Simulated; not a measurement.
# FTiPt, a composed functional: a self-consistent calculation at fixed positions

Program: an electronic-structure code (development build), plane waves with its own PAW datasets. The cell is a known structure type with other elements put in, then strained and with its atoms displaced. It was generated, and needn't be a real material.

## Input

Lengths are in Å, energies in eV and positions fractional. Keys for the starting density, mixing and convergence are left out.

```yaml
crystal:
  lattice:
    - [-0.008114, 2.718572, 2.722113]
    - [2.719372, -0.006741, 2.720739]
    - [2.725203, 2.72303, -0.012572]
  atoms:
    - { symbol: F, position: [0.501266, 0.495667, 0.565534] }
    - { symbol: Ti, position: [0.954143, 0.03392, 0.990329] }
    - { symbol: Pt, position: [0.238022, 0.220647, 0.251307] }
kpoints:
  mp_grid: { grid: [3, 3, 3], shift: [0, 0, 0] }
magnetization:
  spin_polarized: false
scf:
  occupations: { method: gaussian, width: 0.0323 }
hamiltonian:
  pseudopotentials: { kind: paw }
  xc:
    exchange: pbe
    correlation: pbe
    exx: { coeff: 0.444, omega: 0.105 }
basis:
  ecutwfc: 420
```

## Result

The hybrid ran on the mesh above. Its free energy and density were then corrected to a 6×6×6 mesh, by adding the change that a PBE run showed between the two meshes.

- Free energy: -15830.9757 eV per cell, -5276.9919 eV per atom (its zero depends on the PAW datasets)
- Valence electrons: 37
- k-points at the start of the run: 14
- Spin: not polarised

Electrons near each atom are the smooth valence density's integral over a sphere (radii in Å: F 0.96, Ti 1.40, Pt 1.40). The spheres may overlap, only waves up to 11 Å⁻¹ are summed, and the values aren't ionic charges.

| Atom | Electrons |
|---|---|
| F 1 | 6.79 |
| Ti 2 | 11.48 |
| Pt 3 | 17.63 |

Long-wave Fourier components of the smooth valence density, as its integral over the cell times exp(-iG·r), in electrons:

| h k l | d, Å | Re | Im |
|---|---|---|---|
| 0 0 1 | 3.157 | 2.26 | -8.79 |
| 1 0 0 | 3.150 | 2.49 | -9.26 |
| 0 1 0 | 3.148 | 3.87 | -12.9 |
| 1 1 1 | 3.137 | -0.54 | 14.2 |
| 1 1 0 | 2.728 | 2.21 | -1.93 |
| 0 1 1 | 2.726 | 1.60 | -4.62 |
| 1 0 1 | 2.724 | 1.05 | -0.43 |
| 1 0 -1 | 1.933 | 14.0 | 3.04 |
| 0 1 -1 | 1.931 | 13.9 | 1.54 |
| 1 -1 0 | 1.928 | 13.9 | 1.42 |
| 1 1 2 | 1.926 | 12.9 | -0.43 |
| 2 1 1 | 1.924 | 13.3 | 2.29 |
| 1 2 1 | 1.923 | 13.6 | 0.81 |
| 1 1 -1 | 1.649 | 1.73 | -5.34 |

This state isn't known to be the ground state.
